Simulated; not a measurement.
# NiOs2B2, HSE06: a self-consistent calculation at fixed positions

Program: an electronic-structure code (development build), plane waves with its own PAW datasets. The cell is a known structure type with other elements put in, at an estimated volume. It was generated, and needn't be a real material.

## Input

Lengths are in Å, energies in eV and positions fractional. Keys for the starting density, mixing and convergence are left out.

```yaml
crystal:
  lattice:
    - [0.0, 0.0, 3.076635]
    - [3.420096, -2.201052, 1.538318]
    - [3.420096, 2.201052, -1.538318]
  atoms:
    - { symbol: Ni, position: [0.0, 0.0, 0.0], spin: 2.0 }
    - { symbol: Os, position: [0.5, 0.7, 0.7], spin: 2.0 }
    - { symbol: Os, position: [0.5, 0.3, 0.3], spin: 2.0 }
    - { symbol: B, position: [0.8, 0.7, 0.3] }
    - { symbol: B, position: [0.2, 0.3, 0.7] }
kpoints:
  mp_grid: { grid: [7, 5, 5], shift: [0, 0, 0] }
magnetization:
  spin_polarized: true
scf:
  occupations: { method: gaussian, width: 0.2313 }
hamiltonian:
  pseudopotentials: { kind: paw }
  xc: hse06
basis:
  ecutwfc: 420
```

## Result

- Free energy: -28920.9328 eV per cell, -5784.1866 eV per atom (its zero depends on the PAW datasets)
- Energy extrapolated to zero smearing: -28920.9049 eV per cell
- Valence electrons: 56
- k-points at the start of the run: 54
- Spin: collinear
- Total spin moment of the cell: about 2.1 μB

Electrons near each atom are the smooth valence density's integral over a sphere (radii in Å: Ni 1.38, Os 1.40, B 1.15). The spheres may overlap, only waves up to 11 Å⁻¹ are summed, and the values aren't ionic charges. The spin moments are the program's own, from other spheres that don't overlap.

| Atom | Electrons | Spin moment, μB |
|---|---|---|
| Ni 1 | 19.05 | 0.45 |
| Os 2 | 15.38 | 0.69 |
| Os 3 | 15.38 | 0.69 |
| B 4 | 3.48 | -0.01 |
| B 5 | 3.48 | -0.01 |

Long-wave Fourier components of the smooth valence density, as its integral over the cell times exp(-iG·r), in electrons:

| h k l | d, Å | Re | Im |
|---|---|---|---|
| 0 0 1 | 3.702 | 7.05 | 0.00 |
| 0 1 0 | 3.702 | 7.05 | 0.00 |
| 0 1 1 | 3.420 | 1.18 | 0.00 |
| 1 0 -1 | 2.806 | 16.0 | 0.00 |
| 1 1 0 | 2.806 | 16.0 | 0.00 |
| 1 1 -1 | 2.522 | -1.69 | 0.00 |
| 1 0 0 | 2.522 | -1.70 | 0.00 |
| 0 1 -1 | 2.201 | 22.3 | 0.00 |
| 1 0 -2 | 2.030 | 19.4 | 0.00 |
| 1 2 0 | 2.030 | 19.4 | 0.00 |
| 1 1 1 | 2.030 | 19.4 | 0.00 |
| 1 -1 -1 | 2.030 | 19.4 | 0.00 |
| 0 1 2 | 2.025 | 18.7 | 0.00 |
| 0 2 1 | 2.025 | 18.7 | 0.00 |

This state isn't known to be the ground state.
